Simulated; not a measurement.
# F6Li2I2, a composed functional: a self-consistent calculation at fixed positions

Program: an electronic-structure code (development build), plane waves with its own PAW datasets. The cell is a known structure type with other elements put in, at an estimated volume. It was generated, and needn't be a real material.

## Input

Lengths are in Å, energies in eV and positions fractional. Keys for the starting density, mixing and convergence are left out.

```yaml
crystal:
  lattice:
    - [5.710308, 0.0, 0.0]
    - [-2.855154, 4.945275, 0.0]
    - [0.0, 0.0, 5.389247]
  atoms:
    - { symbol: F, position: [0.3425, 0.094, 0.9152] }
    - { symbol: F, position: [0.2485, 0.3425, 0.4152] }
    - { symbol: F, position: [0.906, 0.2485, 0.9152] }
    - { symbol: F, position: [0.6575, 0.906, 0.4152] }
    - { symbol: F, position: [0.7515, 0.6575, 0.9152] }
    - { symbol: F, position: [0.094, 0.7515, 0.4152] }
    - { symbol: Li, position: [0.0, 0.0, 0.661] }
    - { symbol: Li, position: [0.0, 0.0, 0.161] }
    - { symbol: I, position: [0.3333, 0.6667, 0.25] }
    - { symbol: I, position: [0.6666, 0.3333, 0.75] }
kpoints:
  mp_grid: { grid: [4, 4, 4], shift: [0.0, 0.0, 0.0] }
magnetization:
  spin_polarized: false
scf:
  occupations: { method: methfessel_paxton, width: 0.0127 }
  lower_state_search: "off"
hamiltonian:
  pseudopotentials: { kind: paw }
  xc: { exchange: { rpbe: 0.82, rpw86: 0.18 }, correlation: lda }
basis:
  ecutwfc: 420
```

## Result

- Free energy: -20509.5409 eV per cell, -2050.9541 eV per atom (its zero depends on the PAW datasets)
- Energy extrapolated to zero smearing: -20509.5406 eV per cell
- Valence electrons: 82
- k-points at the start of the run: 36
- Spin: not polarised

Electrons near each atom are the smooth valence density's integral over a sphere (radii in Å: F 0.96, Li 1.40, I 1.40). The spheres may overlap, only waves up to 11 Å⁻¹ are summed, and the values aren't ionic charges.

| Atom | Electrons |
|---|---|
| F 1 | 6.81 |
| F 2 | 6.80 |
| F 3 | 6.81 |
| F 4 | 6.80 |
| F 5 | 6.81 |
| F 6 | 6.81 |
| Li 7 | 2.72 |
| Li 8 | 2.72 |
| I 9 | 15.71 |
| I 10 | 15.71 |

Long-wave Fourier components of the smooth valence density, as its integral over the cell times exp(-iG·r), in electrons:

| h k l | d, Å | Re | Im |
|---|---|---|---|
| 0 1 0 | 4.945 | -5.22 | 0.00 |
| 1 0 0 | 4.945 | -5.23 | -0.01 |
| 1 -1 0 | 4.945 | -5.23 | 0.00 |
| 0 1 1 | 3.644 | 24.3 | -7.13 |
| 0 1 -1 | 3.644 | -24.3 | -7.13 |
| 1 0 1 | 3.644 | -24.2 | 7.12 |
| 1 0 -1 | 3.644 | 24.3 | 7.13 |
| 1 -1 1 | 3.644 | 24.2 | -7.12 |
| 1 -1 -1 | 3.644 | -24.2 | -7.13 |
| 1 1 0 | 2.855 | 9.93 | 0.00 |
| 1 -2 0 | 2.855 | 9.93 | 0.00 |
| 2 -1 0 | 2.855 | 9.93 | 0.01 |
| 0 0 2 | 2.695 | -4.63 | 23.5 |
| 1 1 1 | 2.523 | 8.71 | -14.9 |

This state isn't known to be the ground state.
